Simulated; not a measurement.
# Mg2Sb2Sr, HSE06: a self-consistent calculation at fixed positions

Program: an electronic-structure code (development build), plane waves with its own PAW datasets. The cell matches entry 7221201 of the Crystallography Open Database, at 1.025 times its volume per atom.

## Input

Lengths are in Å, energies in eV and positions fractional. Keys for the starting density, mixing and convergence are left out.

```yaml
crystal:
  lattice:
    - [4.73909, 0.0, 0.0]
    - [-2.369545, 4.104173, 0.0]
    - [0.0, 0.0, 7.895122]
  atoms:
    - { symbol: Mg, position: [0.3333, 0.6667, 0.6286] }
    - { symbol: Mg, position: [0.6667, 0.3333, 0.3714] }
    - { symbol: Sb, position: [0.3333, 0.6667, 0.2571] }
    - { symbol: Sb, position: [0.6667, 0.3333, 0.7429] }
    - { symbol: Sr, position: [0.0, 0.0, 0.0] }
kpoints:
  mp_grid: { grid: [3, 3, 1], shift: [0, 0, 0] }
magnetization:
  spin_polarized: false
scf:
  occupations: { method: fermi_dirac }
hamiltonian:
  pseudopotentials: { kind: paw }
  xc: hse06
basis:
  ecutwfc: 420
```

## Result

The hybrid ran on the mesh above. Its free energy and density were then corrected to a 5×5×3 mesh, by adding the change that a PBE run showed between the two meshes.

- Free energy: -20376.8927 eV per cell, -4075.3785 eV per atom (its zero depends on the PAW datasets)
- Valence electrons: 60
- k-points at the start of the run: 4
- Spin: not polarised

Electrons near each atom are the smooth valence density's integral over a sphere (radii in Å: Mg 1.40, Sb 1.40, Sr 1.40). The spheres may overlap, only waves up to 11 Å⁻¹ are summed, and the values aren't ionic charges.

| Atom | Electrons |
|---|---|
| Mg 1 | 8.84 |
| Mg 2 | 8.84 |
| Sb 3 | 13.26 |
| Sb 4 | 13.26 |
| Sr 5 | 7.97 |

Long-wave Fourier components of the smooth valence density, as its integral over the cell times exp(-iG·r), in electrons:

| h k l | d, Å | Re | Im |
|---|---|---|---|
| 0 0 1 | 7.895 | -5.46 | 0.00 |
| 0 1 0 | 4.104 | -12.9 | 0.00 |
| 1 0 0 | 4.104 | -12.9 | 0.00 |
| 1 -1 0 | 4.104 | -12.9 | 0.00 |
| 0 0 2 | 3.948 | -16.4 | 0.00 |
| 0 1 1 | 3.642 | 19.7 | 0.00 |
| 0 1 -1 | 3.642 | 2.96 | 0.00 |
| 1 0 1 | 3.642 | 2.96 | 0.00 |
| 1 0 -1 | 3.642 | 19.7 | 0.00 |
| 1 -1 1 | 3.642 | 19.7 | 0.00 |
| 1 -1 -1 | 3.642 | 2.97 | 0.00 |
| 0 1 2 | 2.845 | 23.7 | 0.00 |
| 0 1 -2 | 2.845 | 2.46 | 0.00 |
| 1 0 2 | 2.845 | 2.46 | 0.00 |

This state isn't known to be the ground state.
